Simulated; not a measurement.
# F6FeNb, PBE +U: a self-consistent calculation at fixed positions

Program: an electronic-structure code (development build), plane waves with its own PAW datasets. The cell is strained, with displaced atoms. It was generated, and needn't be a real material.

## Input

Lengths are in Å, energies in eV and positions fractional. Keys for the starting density, mixing and convergence are left out.

```yaml
crystal:
  lattice:
    - [5.48077, 0.07697, -0.035439]
    - [-2.673727, 4.856205, -0.022143]
    - [-2.748835, 1.553243, 4.669517]
  atoms:
    - { symbol: F, position: [0.330051, 0.249331, 0.246167] }
    - { symbol: F, position: [0.739522, 0.834977, 0.253875] }
    - { symbol: F, position: [0.175304, 0.638657, 0.284494] }
    - { symbol: F, position: [0.63221, 0.728346, 0.732608] }
    - { symbol: F, position: [0.285735, 0.183585, 0.752363] }
    - { symbol: F, position: [0.827608, 0.355074, 0.745023] }
    - { symbol: Fe, position: [0.996595, 0.995424, 0.00031], spin: 4.0 }
    - { symbol: Nb, position: [0.489933, 0.507364, 0.488091], spin: -1.0 }
kpoints:
  mp_grid: { grid: [4, 4, 4], shift: [0.0, 0.5, 0.5] }
magnetization:
  spin_polarized: true
scf:
  occupations: { method: fermi_dirac }
hamiltonian:
  pseudopotentials: { kind: paw }
  xc: pbe
  hubbard:
    projectors: all-electron-ortho-atomic
    sites:
      - { species: Fe, l: d, u_eff: 5.44 }
      - { species: Nb, l: d, u_eff: 3.21 }
basis:
  ecutwfc: 420
```

## Result

- Free energy: -13883.2719 eV per cell, -1735.4090 eV per atom (its zero depends on the PAW datasets)
- Energy extrapolated to zero smearing: -13883.2719 eV per cell
- Valence electrons: 71
- k-points at the start of the run: 32
- Spin: collinear
- Total spin moment of the cell: about 3.0 μB

Electrons near each atom are the smooth valence density's integral over a sphere (radii in Å: F 0.96, Fe 1.40, Nb 1.40). The spheres may overlap, only waves up to 11 Å⁻¹ are summed, and the values aren't ionic charges. The spin moments are the program's own, from other spheres that don't overlap.

| Atom | Electrons | Spin moment, μB |
|---|---|---|
| F 1 | 6.75 | 0.00 |
| F 2 | 6.75 | 0.00 |
| F 3 | 6.82 | 0.02 |
| F 4 | 6.78 | -0.01 |
| F 5 | 6.75 | -0.01 |
| F 6 | 6.75 | 0.02 |
| Fe 7 | 14.96 | 3.48 |
| Nb 8 | 12.09 | -0.40 |

Long-wave Fourier components of the smooth valence density, as its integral over the cell times exp(-iG·r), in electrons:

| h k l | d, Å | Re | Im |
|---|---|---|---|
| 0 0 1 | 4.664 | 1.93 | -0.56 |
| 0 1 0 | 4.642 | 1.13 | 0.17 |
| 1 0 0 | 4.545 | 0.77 | -1.06 |
| 1 -1 -1 | 4.481 | 1.95 | -0.48 |
| 1 0 -1 | 4.016 | 29.2 | 2.30 |
| 0 1 1 | 3.979 | 30.1 | -2.77 |
| 1 -1 0 | 3.910 | 29.2 | 1.45 |
| 0 1 -1 | 2.868 | 11.0 | -0.85 |
| 1 1 0 | 2.837 | 3.41 | 0.53 |
| 1 -1 -2 | 2.816 | 9.38 | 2.03 |
| 1 0 1 | 2.809 | 9.41 | -0.46 |
| 1 -2 -1 | 2.769 | 4.49 | 0.91 |
| 2 -1 -1 | 2.739 | 4.11 | 1.31 |
| 1 1 -1 | 2.447 | -13.1 | -0.46 |

This state isn't known to be the ground state.
